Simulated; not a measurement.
# La2BiPd3S4, r2SCAN: a self-consistent calculation at fixed positions

Program: an electronic-structure code (development build), plane waves with its own PAW datasets. The cell is a crystal's, with a point defect. It was generated, and needn't be a real material.

## Input

Lengths are in Å, energies in eV and positions fractional. Keys for the starting density, mixing and convergence are left out.

```yaml
crystal:
  lattice:
    - [0.02914, 6.35306, -0.021681]
    - [6.25128, 0.02914, 0.004046]
    - [3.136162, 3.212795, -6.388657]
  atoms:
    - { symbol: La, position: [0.378494, 0.626028, 0.752376] }
    - { symbol: La, position: [0.615812, 0.396829, 0.258682] }
    - { symbol: Bi, position: [0.969104, 0.511009, 0.51622] }
    - { symbol: Pd, position: [0.489419, 0.014621, 0.974682] }
    - { symbol: Pd, position: [0.977289, 0.994861, 0.490773] }
    - { symbol: Pd, position: [0.011013, 0.995701, 0.008284] }
    - { symbol: S, position: [0.113941, 0.383179, 0.227461] }
    - { symbol: S, position: [0.347036, 0.097398, 0.747993] }
    - { symbol: S, position: [0.902969, 0.628531, 0.770298] }
    - { symbol: S, position: [0.604664, 0.855512, 0.270658] }
kpoints:
  mp_grid: { grid: [3, 3, 3], shift: [0.0, 0.0, 0.0] }
magnetization:
  spin_polarized: false
scf:
  occupations: { method: fermi_dirac, width: 0.0248 }
  lower_state_search: "off"
hamiltonian:
  pseudopotentials: { kind: paw }
  xc: r2scan
basis:
  ecutwfc: 500
```

## Result

- Free energy: -49529.0179 eV per cell, -4952.9018 eV per atom (its zero depends on the PAW datasets)
- Energy extrapolated to zero smearing: -49529.0122 eV per cell
- Valence electrons: 115
- k-points at the start of the run: 14
- Spin: not polarised

Electrons near each atom are the smooth valence density's integral over a sphere (radii in Å: La 1.40, Bi 1.40, Pd 1.40, S 1.32). The spheres may overlap, only waves up to 11 Å⁻¹ are summed, and the values aren't ionic charges.

| Atom | Electrons |
|---|---|
| La 1 | 8.05 |
| La 2 | 8.03 |
| Bi 3 | 12.99 |
| Pd 4 | 17.29 |
| Pd 5 | 17.33 |
| Pd 6 | 17.42 |
| S 7 | 5.48 |
| S 8 | 5.75 |
| S 9 | 5.63 |
| S 10 | 5.37 |

Long-wave Fourier components of the smooth valence density, as its integral over the cell times exp(-iG·r), in electrons:

| h k l | d, Å | Re | Im |
|---|---|---|---|
| 0 0 1 | 6.380 | 3.74 | 2.13 |
| 1 0 1 | 5.702 | -14.0 | -9.08 |
| 1 0 0 | 5.671 | 17.2 | 0.80 |
| 0 1 0 | 5.617 | 23.6 | 2.49 |
| 0 1 1 | 5.611 | 16.4 | -0.96 |
| 1 1 1 | 4.476 | -5.10 | -5.94 |
| 1 -1 0 | 4.435 | 4.42 | -4.73 |
| 1 1 2 | 3.671 | 6.53 | 0.86 |
| 1 1 0 | 3.658 | 0.60 | -1.14 |
| 1 -1 1 | 3.651 | -0.08 | -7.90 |
| 1 -1 -1 | 3.632 | -8.10 | 3.15 |
| 1 0 2 | 3.545 | 27.3 | -3.92 |
| 1 0 -1 | 3.523 | -27.7 | -4.43 |
| 0 1 -1 | 3.519 | 27.5 | -3.06 |

This state isn't known to be the ground state.
